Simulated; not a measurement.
# Sn2Ni2In2, a composed functional: a self-consistent calculation at fixed positions

Program: an electronic-structure code (development build), plane waves with its own PAW datasets. The cell is a known structure type with other elements put in, at an estimated volume. It was generated, and needn't be a real material.

## Input

Lengths are in Å, energies in eV and positions fractional. Keys for the starting density, mixing and convergence are left out.

```yaml
crystal:
  lattice:
    - [2.266535, 3.925749, 0.0]
    - [-2.266535, 3.925749, 0.0]
    - [0.0, 0.0, 5.730153]
  atoms:
    - { symbol: Sn, position: [0.3333, 0.3334, 0.25] }
    - { symbol: Sn, position: [0.6666, 0.6667, 0.75] }
    - { symbol: Ni, position: [0.3333, 0.3334, 0.75] }
    - { symbol: Ni, position: [0.6666, 0.6667, 0.25] }
    - { symbol: In, position: [0.0, 0.0, 0.0] }
    - { symbol: In, position: [0.0, 0.0, 0.5] }
kpoints:
  mp_grid: { grid: [5, 5, 3], shift: [0.0, 0.0, 0.5] }
magnetization:
  spin_polarized: false
scf:
  occupations: { method: fermi_dirac }
  lower_state_search: "off"
hamiltonian:
  pseudopotentials: { kind: paw }
  xc: { exchange: r2scan, correlation: pbe }
basis:
  ecutwfc: 500
```

## Result

- Free energy: -34986.8792 eV per cell, -5831.1465 eV per atom (its zero depends on the PAW datasets)
- Energy extrapolated to zero smearing: -34986.8321 eV per cell
- Valence electrons: 90
- k-points at the start of the run: 18
- Spin: not polarised

Electrons near each atom are the smooth valence density's integral over a sphere (radii in Å: Sn 1.40, Ni 1.38, In 1.40). The spheres may overlap, only waves up to 11 Å⁻¹ are summed, and the values aren't ionic charges.

| Atom | Electrons |
|---|---|
| Sn 1 | 12.45 |
| Sn 2 | 12.45 |
| Ni 3 | 17.70 |
| Ni 4 | 17.70 |
| In 5 | 11.61 |
| In 6 | 11.61 |

Long-wave Fourier components of the smooth valence density, as its integral over the cell times exp(-iG·r), in electrons:

| h k l | d, Å | Re | Im |
|---|---|---|---|
| 0 1 0 | 3.926 | -6.75 | 0.01 |
| 1 0 0 | 3.926 | -6.75 | -0.01 |
| 1 1 0 | 3.926 | -6.73 | 0.00 |
| 0 1 1 | 3.239 | 9.52 | 0.00 |
| 0 1 -1 | 3.239 | -9.52 | 0.00 |
| 1 0 1 | 3.239 | 9.52 | 0.00 |
| 1 0 -1 | 3.239 | -9.52 | 0.00 |
| 1 1 1 | 3.239 | -9.52 | 0.00 |
| 1 1 -1 | 3.239 | 9.52 | 0.00 |
| 0 0 2 | 2.865 | -28.0 | 0.00 |
| 0 1 2 | 2.314 | 29.5 | -0.01 |
| 0 1 -2 | 2.314 | 29.5 | -0.01 |
| 1 0 2 | 2.314 | 29.5 | 0.01 |
| 1 0 -2 | 2.314 | 29.5 | 0.01 |

This state isn't known to be the ground state.
